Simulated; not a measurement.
# RhLaO2, PBE with spin-orbit coupling: a self-consistent calculation at fixed positions

Program: an electronic-structure code (development build), plane waves with its own PAW datasets. The cell is a known structure type with other elements put in, then strained and with its atoms displaced. It was generated, and needn't be a real material.

## Input

Lengths are in Å, energies in eV and positions fractional. Keys for the starting density, mixing and convergence are left out.

```yaml
crystal:
  lattice:
    - [3.363628, -0.000641, 0.00719]
    - [-1.682369, 2.92152, -0.007544]
    - [-1.67065, 0.966858, 5.303779]
  atoms:
    - { symbol: Rh, position: [0.007094, 0.999245, 0.995922], spin: 1, spin_axis: [-0.296, 0.1713, 0.9397] }
    - { symbol: La, position: [0.48311, 0.496256, 0.501315] }
    - { symbol: O, position: [0.23938, 0.741109, 0.753258] }
    - { symbol: O, position: [0.750612, 0.247256, 0.259976] }
kpoints:
  mp_grid: { grid: [6, 6, 4], shift: [0.0, 0.5, 0.5] }
magnetization:
  noncollinear: true
  spin_orbit: true
scf:
  occupations: { method: methfessel_paxton, width: 0.0157 }
hamiltonian:
  pseudopotentials: { kind: paw_fr }
  xc: pbe
basis:
  ecutwfc: 420
```

## Result

- Free energy: -13795.6762 eV per cell, -3448.9191 eV per atom (its zero depends on the PAW datasets)
- Energy extrapolated to zero smearing: -13795.6762 eV per cell
- Valence electrons: 40
- k-points at the start of the run: 144
- Spin: spinor wavefunctions
- Total spin moment of the cell: about (-1.5, 0.3, 1.3) μB

Electrons near each atom are the smooth valence density's integral over a sphere (radii in Å: Rh 1.40, La 1.40, O 0.95). The spheres may overlap, only waves up to 11 Å⁻¹ are summed, and the values aren't ionic charges. The spin moments are the program's own, under a smooth weight round each atom that overlaps its neighbours', so an atom can show some of a neighbour's spin and they needn't add up to the total.

| Atom | Electrons | Spin moment (x, y, z), μB |
|---|---|---|
| Rh 1 | 15.97 | -1.05, 0.19, 0.91 |
| La 2 | 8.60 | -0.03, 0.01, 0.02 |
| O 3 | 5.70 | -0.19, 0.04, 0.17 |
| O 4 | 5.71 | -0.17, 0.03, 0.14 |

Long-wave Fourier components of the smooth valence density, as its integral over the cell times exp(-iG·r), in electrons:

| h k l | d, Å | Re | Im |
|---|---|---|---|
| 0 0 1 | 5.309 | 6.54 | 0.45 |
| 0 1 0 | 2.875 | 6.38 | -0.06 |
| 1 0 0 | 2.868 | 6.86 | -0.84 |
| 1 -1 -1 | 2.865 | 6.58 | -1.13 |
| 1 -1 0 | 2.742 | 4.95 | -0.15 |
| 0 1 1 | 2.740 | 4.97 | 0.40 |
| 1 0 -1 | 2.735 | 4.92 | -0.92 |
| 0 0 2 | 2.654 | 4.65 | 1.12 |
| 0 1 -1 | 2.358 | 18.3 | 0.47 |
| 1 0 1 | 2.354 | 18.2 | 0.00 |
| 1 -1 -2 | 2.347 | 18.1 | -0.04 |
| 1 -1 1 | 2.156 | 6.00 | -0.32 |
| 0 1 2 | 2.150 | 6.14 | 0.40 |
| 1 0 -2 | 2.148 | 5.76 | -0.94 |

This state isn't known to be the ground state.
